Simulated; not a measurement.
# Sm2, PBEsol: a self-consistent calculation at fixed positions

Program: an electronic-structure code (development build), plane waves with its own PAW datasets. The cell is a known structure type with other elements put in, then strained and with its atoms displaced. It was generated, and needn't be a real material.

## Input

Lengths are in Å, energies in eV and positions fractional. Keys for the starting density, mixing and convergence are left out.

```yaml
crystal:
  lattice:
    - [1.986396, 3.503206, 0.003321]
    - [-1.969439, 3.493409, 0.000887]
    - [0.003952, 0.003945, 6.483236]
  atoms:
    - { symbol: Sm, position: [0.280036, 0.323539, 0.235761] }
    - { symbol: Sm, position: [0.68982, 0.607779, 0.755426] }
kpoints:
  mp_grid: { grid: [5, 5, 3], shift: [0.0, 0.0, 0.5] }
magnetization:
  spin_polarized: false
scf:
  occupations: { method: fermi_dirac }
  lower_state_search: "off"
hamiltonian:
  pseudopotentials: { kind: paw }
  xc: pbesol
basis:
  ecutwfc: 420
```

## Result

- Free energy: -16279.8916 eV per cell, -8139.9458 eV per atom (its zero depends on the PAW datasets)
- Energy extrapolated to zero smearing: -16279.0166 eV per cell
- Valence electrons: 32
- k-points at the start of the run: 38
- Spin: not polarised

Electrons near each atom are the smooth valence density's integral over a sphere (radii in Å: Sm 1.40). The spheres may overlap, only waves up to 11 Å⁻¹ are summed, and the values aren't ionic charges.

| Atom | Electrons |
|---|---|
| Sm 1 | 13.61 |
| Sm 2 | 13.61 |

Long-wave Fourier components of the smooth valence density, as its integral over the cell times exp(-iG·r), in electrons:

| h k l | d, Å | Re | Im |
|---|---|---|---|
| 0 0 1 | 6.483 | 1.70 | 0.05 |
| 1 1 0 | 3.498 | -10.7 | -3.43 |
| 1 0 0 | 3.451 | -5.39 | -0.51 |
| 0 1 0 | 3.436 | -11.9 | -2.60 |
| 0 0 2 | 3.242 | -18.3 | -1.01 |
| 1 1 1 | 3.080 | 13.1 | 4.61 |
| 1 1 -1 | 3.077 | -14.5 | -4.22 |
| 1 0 1 | 3.048 | -17.0 | -2.09 |
| 1 0 -1 | 3.044 | 16.5 | 1.10 |
| 0 1 -1 | 3.037 | 12.7 | 2.42 |
| 0 1 1 | 3.036 | -13.9 | -3.44 |
| 1 1 2 | 2.379 | 8.50 | 3.25 |
| 1 1 -2 | 2.376 | 6.16 | 1.61 |
| 1 0 2 | 2.365 | 2.16 | 0.33 |

This state isn't known to be the ground state.
